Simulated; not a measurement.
# Cs2CdCl4, a composed functional: a self-consistent calculation at fixed positions

Program: an electronic-structure code (development build), plane waves with its own PAW datasets. The cell is strained, with displaced atoms. It was generated, and needn't be a real material.

## Input

Lengths are in Å, energies in eV and positions fractional. Keys for the starting density, mixing and convergence are left out.

```yaml
crystal:
  lattice:
    - [-0.042004, 5.270851, -0.010015]
    - [5.366275, -0.042004, 0.001486]
    - [2.659751, 2.630493, -8.535946]
  atoms:
    - { symbol: Cs, position: [0.361885, 0.355041, 0.285847] }
    - { symbol: Cs, position: [0.643594, 0.631408, 0.712205] }
    - { symbol: Cd, position: [0.980942, 0.016827, 0.00686] }
    - { symbol: Cl, position: [0.160372, 0.163513, 0.691382] }
    - { symbol: Cl, position: [0.837839, 0.840642, 0.297583] }
    - { symbol: Cl, position: [0.48064, 0.983119, 0.000828] }
    - { symbol: Cl, position: [0.011206, 0.521846, 0.992439] }
kpoints:
  mp_grid: { grid: [4, 4, 2], shift: [0.5, 0.0, 0.0] }
magnetization:
  spin_polarized: false
scf:
  occupations: { method: fermi_dirac, width: 0.0724 }
  lower_state_search: "off"
hamiltonian:
  pseudopotentials: { kind: paw }
  xc: { exchange: r2scan, correlation: pbe }
basis:
  ecutwfc: 500
```

## Result

- Free energy: -23987.0208 eV per cell, -3426.7173 eV per atom (its zero depends on the PAW datasets)
- Energy extrapolated to zero smearing: -23987.0208 eV per cell
- Valence electrons: 66
- k-points at the start of the run: 16
- Spin: not polarised

Electrons near each atom are the smooth valence density's integral over a sphere (radii in Å: Cs 1.40, Cd 1.40, Cl 1.28). The spheres may overlap, only waves up to 11 Å⁻¹ are summed, and the values aren't ionic charges.

| Atom | Electrons |
|---|---|
| Cs 1 | 6.69 |
| Cs 2 | 6.69 |
| Cd 3 | 18.54 |
| Cl 4 | 6.24 |
| Cl 5 | 6.27 |
| Cl 6 | 6.28 |
| Cl 7 | 6.27 |

Long-wave Fourier components of the smooth valence density, as its integral over the cell times exp(-iG·r), in electrons:

| h k l | d, Å | Re | Im |
|---|---|---|---|
| 0 0 1 | 8.532 | 24.0 | -0.67 |
| 0 1 0 | 5.119 | 15.3 | -0.84 |
| 0 1 1 | 5.118 | 16.9 | -1.61 |
| 1 0 1 | 5.041 | 16.9 | 0.90 |
| 1 0 0 | 5.030 | 15.4 | 1.08 |
| 0 0 2 | 4.266 | 8.96 | -1.66 |
| 0 1 -1 | 3.904 | 14.1 | 1.19 |
| 0 1 2 | 3.902 | 14.4 | -2.35 |
| 1 0 2 | 3.873 | 14.6 | -0.62 |
| 1 0 -1 | 3.859 | 13.9 | 1.43 |
| 1 -1 0 | 3.790 | 23.6 | 2.69 |
| 1 1 1 | 3.731 | 23.8 | -0.21 |
| 1 -1 1 | 3.468 | 1.36 | 2.06 |
| 1 -1 -1 | 3.460 | 0.83 | 3.86 |

This state isn't known to be the ground state.
